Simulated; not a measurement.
# NdTl3, a composed functional: a self-consistent calculation at fixed positions

Program: an electronic-structure code (development build), plane waves with its own PAW datasets. The cell matches entry 1523452 of the Crystallography Open Database, at 0.981 times its volume per atom.

## Input

Lengths are in Å, energies in eV and positions fractional. Keys for the starting density, mixing and convergence are left out.

```yaml
crystal:
  lattice:
    - [4.70734238, 0.0, 0.0]
    - [0.0, 4.70734238, 0.0]
    - [0.0, 0.0, 4.70734238]
  atoms:
    - { symbol: Nd, position: [0.0, 0.0, 0.0] }
    - { symbol: Tl, position: [0.0, 0.5, 0.5] }
    - { symbol: Tl, position: [0.5, 0.0, 0.5] }
    - { symbol: Tl, position: [0.5, 0.5, 0.0] }
kpoints:
  mp_grid: { grid: [4, 4, 4], shift: [0.0, 0.0, 0.0] }
magnetization:
  spin_polarized: false
scf:
  occupations: { method: cold, width: 0.0288 }
hamiltonian:
  pseudopotentials: { kind: paw }
  xc: { exchange: r2scan, correlation: pbe }
basis:
  ecutwfc: 500
```

## Result

- Free energy: -41713.0276 eV per cell, -10428.2569 eV per atom (its zero depends on the PAW datasets)
- Energy extrapolated to zero smearing: -41713.0286 eV per cell
- Valence electrons: 53
- k-points at the start of the run: 36 (the crystal's symmetry wasn't imposed)
- Spin: not polarised

Electrons near each atom are the smooth valence density's integral over a sphere (radii in Å: Nd 1.40, Tl 1.40). The spheres may overlap, only waves up to 11 Å⁻¹ are summed, and the values aren't ionic charges.

| Atom | Electrons |
|---|---|
| Nd 1 | 11.55 |
| Tl 2 | 11.36 |
| Tl 3 | 11.36 |
| Tl 4 | 11.36 |

Long-wave Fourier components of the smooth valence density, as its integral over the cell times exp(-iG·r), in electrons:

| h k l | d, Å | Re | Im |
|---|---|---|---|
| 0 0 1 | 4.707 | 0.07 | 0.00 |
| 0 1 0 | 4.707 | 0.07 | 0.00 |
| 1 0 0 | 4.707 | 0.07 | 0.00 |
| 0 1 1 | 3.329 | -0.40 | 0.00 |
| 0 1 -1 | 3.329 | -0.40 | 0.00 |
| 1 0 1 | 3.329 | -0.42 | 0.00 |
| 1 0 -1 | 3.329 | -0.42 | 0.00 |
| 1 1 0 | 3.329 | -0.42 | 0.00 |
| 1 -1 0 | 3.329 | -0.42 | 0.00 |
| 1 1 1 | 2.718 | 24.2 | 0.00 |
| 1 1 -1 | 2.718 | 24.2 | 0.00 |
| 1 -1 1 | 2.718 | 24.2 | 0.00 |
| 1 -1 -1 | 2.718 | 24.2 | 0.00 |
| 0 0 2 | 2.354 | 19.6 | 0.00 |

This state isn't known to be the ground state.
